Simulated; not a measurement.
# Ir4Nd2, PBE: a self-consistent calculation at fixed positions

Program: an electronic-structure code (development build), plane waves with its own PAW datasets. The cell is strained, with displaced atoms. It was generated, and needn't be a real material.

## Input

Lengths are in Å, energies in eV and positions fractional. Keys for the starting density, mixing and convergence are left out.

```yaml
crystal:
  lattice:
    - [-0.087388, 3.910904, 3.771763]
    - [3.639215, -0.009714, 3.694089]
    - [3.765506, 3.95952, -0.136004]
  atoms:
    - { symbol: Ir, position: [0.628487, 0.611315, 0.649196], spin: 1.0 }
    - { symbol: Ir, position: [0.138811, 0.63249, 0.655277], spin: 1.0 }
    - { symbol: Ir, position: [0.614859, 0.600897, 0.134225], spin: 1.0 }
    - { symbol: Ir, position: [0.629869, 0.12408, 0.609951], spin: 1.0 }
    - { symbol: Nd, position: [0.976212, 0.002826, 0.030313], spin: 3.0 }
    - { symbol: Nd, position: [0.257855, 0.232465, 0.223155], spin: 3.0 }
kpoints:
  mp_grid: { grid: [4, 4, 4], shift: [0.5, 0.5, 0.0] }
magnetization:
  spin_polarized: true
scf:
  occupations: { method: fermi_dirac, width: 0.0128 }
hamiltonian:
  pseudopotentials: { kind: paw }
  xc: pbe
basis:
  ecutwfc: 420
```

## Result

- Free energy: -62406.7932 eV per cell, -10401.1322 eV per atom (its zero depends on the PAW datasets)
- Energy extrapolated to zero smearing: -62406.7917 eV per cell
- Valence electrons: 96
- k-points at the start of the run: 32
- Spin: collinear
- Total spin moment of the cell: about 6.1 μB

Electrons near each atom are the smooth valence density's integral over a sphere (radii in Å: Ir 1.40, Nd 1.40). The spheres may overlap, only waves up to 11 Å⁻¹ are summed, and the values aren't ionic charges. The spin moments are the program's own, from other spheres that don't overlap.

| Atom | Electrons | Spin moment, μB |
|---|---|---|
| Ir 1 | 16.12 | -0.15 |
| Ir 2 | 16.06 | -0.11 |
| Ir 3 | 16.09 | -0.12 |
| Ir 4 | 16.12 | -0.12 |
| Nd 5 | 11.71 | 3.11 |
| Nd 6 | 11.70 | 3.13 |

Long-wave Fourier components of the smooth valence density, as the integral over the cell of the density times exp(-iG·r), in electrons:

| h k l | d, Å | Re | Im |
|---|---|---|---|
| 0 0 1 | 4.540 | -5.56 | 8.88 |
| 1 0 0 | 4.466 | -10.6 | 9.61 |
| 0 1 0 | 4.338 | -9.50 | 7.03 |
| 1 1 1 | 4.324 | -10.6 | -9.16 |
| 1 0 1 | 3.940 | 2.03 | -1.65 |
| 1 1 0 | 3.796 | 5.22 | 0.78 |
| 0 1 1 | 3.741 | -5.79 | -3.79 |
| 0 1 -1 | 2.754 | 11.3 | 3.01 |
| 1 0 -1 | 2.743 | 10.9 | -1.32 |
| 1 1 2 | 2.726 | 9.72 | -0.88 |
| 2 1 1 | 2.714 | 11.7 | 8.44 |
| 1 -1 0 | 2.700 | 11.0 | -0.99 |
| 1 2 1 | 2.592 | 9.19 | 0.25 |
| 1 0 2 | 2.385 | 12.9 | 15.6 |

This state isn't known to be the ground state. An open f shell has many self-consistent states, and a run often ends in a higher one.
